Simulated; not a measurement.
# Si6Ag4Li6, a composed functional: a self-consistent calculation at fixed positions

Program: an electronic-structure code (development build), plane waves with its own PAW datasets. The cell is strained, with displaced atoms. It was generated, and needn't be a real material.

## Input

Lengths are in Å, energies in eV and positions fractional. Keys for the starting density, mixing and convergence are left out.

```yaml
crystal:
  lattice:
    - [5.855968, -0.000361, -0.103179]
    - [-0.000361, 5.870614, -0.117846]
    - [-0.105037, -0.119967, 6.163047]
  atoms:
    - { symbol: Si, position: [0.283699, 0.25526, 0.301611] }
    - { symbol: Si, position: [0.272786, 0.266362, 0.780434] }
    - { symbol: Si, position: [0.774256, 0.776243, 0.746298] }
    - { symbol: Si, position: [0.717809, 0.758666, 0.23906] }
    - { symbol: Ag, position: [0.045665, 0.985266, 0.982805] }
    - { symbol: Ag, position: [0.475586, 0.997513, 0.479647] }
    - { symbol: Ag, position: [0.509069, 0.489224, 0.031646] }
    - { symbol: Ag, position: [0.000201, 0.578419, 0.484835] }
    - { symbol: Li, position: [0.984263, 0.066132, 0.506585] }
    - { symbol: Li, position: [0.446398, 0.027615, 0.996549] }
    - { symbol: Li, position: [0.481515, 0.486604, 0.44405] }
    - { symbol: Li, position: [0.032301, 0.542782, 0.968839] }
    - { symbol: Si, position: [0.228283, 0.70552, 0.237781] }
    - { symbol: Si, position: [0.717849, 0.306709, 0.749614] }
    - { symbol: Li, position: [0.73587, 0.267253, 0.249747] }
    - { symbol: Li, position: [0.210496, 0.718155, 0.730305] }
kpoints:
  mp_grid: { grid: [3, 3, 3], shift: [0.0, 0.0, 0.0] }
magnetization:
  spin_polarized: false
scf:
  occupations: { method: fermi_dirac }
  lower_state_search: "off"
hamiltonian:
  pseudopotentials: { kind: paw }
  xc:
    exchange: { pbe: { weight: 1.0, kappa: 1.237, mu: 0.2279 } }
    correlation: pbesol
basis:
  ecutwfc: 420
```

## Result

- Free energy: -35526.4206 eV per cell, -2220.4013 eV per atom (its zero depends on the PAW datasets)
- Energy extrapolated to zero smearing: -35526.3605 eV per cell
- Valence electrons: 118
- k-points at the start of the run: 14
- Spin: not polarised

Electrons near each atom are the smooth valence density's integral over a sphere (radii in Å: Si 1.40, Ag 1.40, Li 1.40). The spheres may overlap, only waves up to 11 Å⁻¹ are summed, and the values aren't ionic charges.

| Atom | Electrons |
|---|---|
| Si 1 | 3.77 |
| Si 2 | 3.54 |
| Si 3 | 3.46 |
| Si 4 | 3.54 |
| Ag 5 | 18.40 |
| Ag 6 | 18.50 |
| Ag 7 | 18.69 |
| Ag 8 | 18.60 |
| Li 9 | 3.01 |
| Li 10 | 3.34 |
| Li 11 | 3.69 |
| Li 12 | 3.41 |
| Si 13 | 3.82 |
| Si 14 | 3.37 |
| Li 15 | 3.07 |
| Li 16 | 3.63 |

Long-wave Fourier components of the smooth valence density, as its integral over the cell times exp(-iG·r), in electrons:

| h k l | d, Å | Re | Im |
|---|---|---|---|
| 0 0 1 | 6.157 | -0.44 | -5.43 |
| 0 1 0 | 5.867 | -0.52 | 7.66 |
| 1 0 0 | 5.853 | -1.30 | -7.82 |
| 0 1 -1 | 4.334 | -1.42 | -9.76 |
| 1 0 -1 | 4.317 | -1.15 | -9.18 |
| 1 0 1 | 4.170 | 0.00 | 5.43 |
| 0 1 1 | 4.166 | -1.50 | -1.27 |
| 1 -1 0 | 4.146 | 0.77 | -18.1 |
| 1 1 0 | 4.141 | 1.98 | 5.12 |
| 1 1 -1 | 3.523 | 45.7 | -6.65 |
| 1 -1 1 | 3.444 | 44.6 | 0.27 |
| 1 -1 -1 | 3.434 | 44.0 | -1.28 |
| 1 1 1 | 3.356 | 44.1 | -5.49 |
| 0 0 2 | 3.078 | 45.9 | 5.73 |

This state isn't known to be the ground state.
